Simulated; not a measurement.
# SmS2, a composed functional +U: a self-consistent calculation at fixed positions

Program: an electronic-structure code (development build), plane waves with its own PAW datasets. The cell is a known structure type with other elements put in, at an estimated volume. It was generated, and needn't be a real material.

## Input

Lengths are in Å, energies in eV and positions fractional. Keys for the starting density, mixing and convergence are left out.

```yaml
crystal:
  lattice:
    - [3.72356697, 0.0, 0.0]
    - [-1.86178298, 3.22470537, 0.0]
    - [0.0, 0.0, 6.23809769]
  atoms:
    - { symbol: Sm, position: [0.0, 0.0, 0.0] }
    - { symbol: S, position: [0.3333, 0.6667, 0.25] }
    - { symbol: S, position: [0.6667, 0.3333, 0.75] }
kpoints:
  mp_grid: { grid: [6, 6, 3], shift: [0.0, 0.0, 0.5] }
magnetization:
  spin_polarized: false
scf:
  occupations: { method: fermi_dirac }
hamiltonian:
  pseudopotentials: { kind: paw }
  xc: { exchange: rpbe, correlation: pbe }
  hubbard:
    projectors: all-electron-ortho-atomic
    sites: [{ species: Sm, l: f, u_eff: 6.46 }]
basis:
  ecutwfc: 420
```

## Result

- Free energy: -10062.2373 eV per cell, -3354.0791 eV per atom (its zero depends on the PAW datasets)
- Energy extrapolated to zero smearing: -10062.1847 eV per cell
- Valence electrons: 28
- k-points at the start of the run: 56 (the crystal's symmetry wasn't imposed)
- Spin: not polarised

Electrons near each atom are the smooth valence density's integral over a sphere (radii in Å: Sm 1.40, S 1.32). The spheres may overlap, only waves up to 11 Å⁻¹ are summed, and the values aren't ionic charges.

| Atom | Electrons |
|---|---|
| Sm 1 | 13.89 |
| S 2 | 5.30 |
| S 3 | 5.30 |

Eigenvalues of the Hubbard occupation matrices (for one spin):

- Sm 1 4f: 0.01 0.01 0.01 0.02 0.68 0.97 1.00

Long-wave Fourier components of the smooth valence density, as the integral over the cell of the density times exp(-iG·r), in electrons:

| h k l | d, Å | Re | Im |
|---|---|---|---|
| 0 0 1 | 6.238 | 13.4 | 0.00 |
| 0 1 0 | 3.225 | 6.28 | 0.00 |
| 1 0 0 | 3.225 | 6.28 | 0.00 |
| 1 -1 0 | 3.225 | 6.30 | 0.00 |
| 0 0 2 | 3.119 | 3.39 | 0.00 |
| 0 1 1 | 2.865 | 12.4 | 0.00 |
| 0 1 -1 | 2.865 | 4.04 | 0.00 |
| 1 0 1 | 2.865 | 4.04 | 0.00 |
| 1 0 -1 | 2.865 | 12.4 | 0.00 |
| 1 -1 1 | 2.865 | 12.3 | 0.00 |
| 1 -1 -1 | 2.865 | 4.01 | 0.00 |
| 0 1 2 | 2.242 | 7.64 | 0.00 |
| 0 1 -2 | 2.242 | 7.22 | 0.00 |
| 1 0 2 | 2.242 | 7.22 | 0.00 |

This state isn't known to be the ground state. Spin polarisation was switched off, and a magnetic state may lie much lower.
